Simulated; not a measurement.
# Cu2La2Se2N2, PBE with spin-orbit coupling: a self-consistent calculation at fixed positions

Program: an electronic-structure code (development build), plane waves with its own PAW datasets. The cell is a known structure type with other elements put in, at an estimated volume. It was generated, and needn't be a real material.

## Input

Lengths are in Å, energies in eV and positions fractional. Keys for the starting density, mixing and convergence are left out.

```yaml
crystal:
  lattice:
    - [4.057073, 0.0, 0.0]
    - [0.0, 4.057073, 0.0]
    - [0.0, 0.0, 8.775767]
  atoms:
    - { symbol: Cu, position: [0.25, 0.75, 0.5] }
    - { symbol: Cu, position: [0.75, 0.25, 0.5] }
    - { symbol: La, position: [0.25, 0.25, 0.1398] }
    - { symbol: La, position: [0.75, 0.75, 0.8602] }
    - { symbol: Se, position: [0.25, 0.25, 0.6698] }
    - { symbol: Se, position: [0.75, 0.75, 0.3302] }
    - { symbol: "N", position: [0.25, 0.75, 0.0] }
    - { symbol: "N", position: [0.75, 0.25, 0.0] }
kpoints:
  mp_grid: { grid: [5, 5, 2], shift: [0.5, 0.5, 0.0] }
magnetization:
  noncollinear: true
  spin_orbit: true
scf:
  occupations: { method: fermi_dirac }
hamiltonian:
  pseudopotentials: { kind: paw_fr }
  xc: pbe
basis:
  ecutwfc: 420
```

## Result

- Free energy: -37474.4817 eV per cell, -4684.3102 eV per atom (its zero depends on the PAW datasets)
- Energy extrapolated to zero smearing: -37474.3871 eV per cell
- Valence electrons: 102
- k-points at the start of the run: 12
- Spin: spinor wavefunctions, with every site's spin moment under 0.01 μB

Electrons near each atom are the smooth valence density's integral over a sphere (radii in Å: Cu 1.40, La 1.40, Se 1.40, N 1.02). The spheres may overlap, only waves up to 11 Å⁻¹ are summed, and the values aren't ionic charges.

| Atom | Electrons |
|---|---|
| Cu 1 | 18.44 |
| Cu 2 | 18.44 |
| La 3 | 8.47 |
| La 4 | 8.47 |
| Se 5 | 15.09 |
| Se 6 | 15.09 |
| N 7 | 4.77 |
| N 8 | 4.77 |

Long-wave Fourier components of the smooth valence density, as its integral over the cell times exp(-iG·r), in electrons:

| h k l | d, Å | Re | Im |
|---|---|---|---|
| 0 0 1 | 8.776 | -29.3 | 0.00 |
| 0 0 2 | 4.388 | 25.4 | 0.00 |
| 0 1 1 | 3.683 | 13.0 | 0.00 |
| 0 1 -1 | 3.683 | -13.0 | 0.00 |
| 1 0 1 | 3.683 | 13.0 | 0.00 |
| 1 0 -1 | 3.683 | -13.0 | 0.00 |
| 0 1 2 | 2.979 | -26.2 | 0.00 |
| 0 1 -2 | 2.979 | 26.2 | 0.00 |
| 1 0 2 | 2.979 | -26.2 | 0.00 |
| 1 0 -2 | 2.979 | 26.2 | 0.00 |
| 0 0 3 | 2.925 | -7.49 | 0.00 |
| 1 1 0 | 2.869 | 6.59 | 0.00 |
| 1 -1 0 | 2.869 | -6.59 | 0.00 |
| 1 1 1 | 2.727 | -15.9 | 0.00 |

This state isn't known to be the ground state.
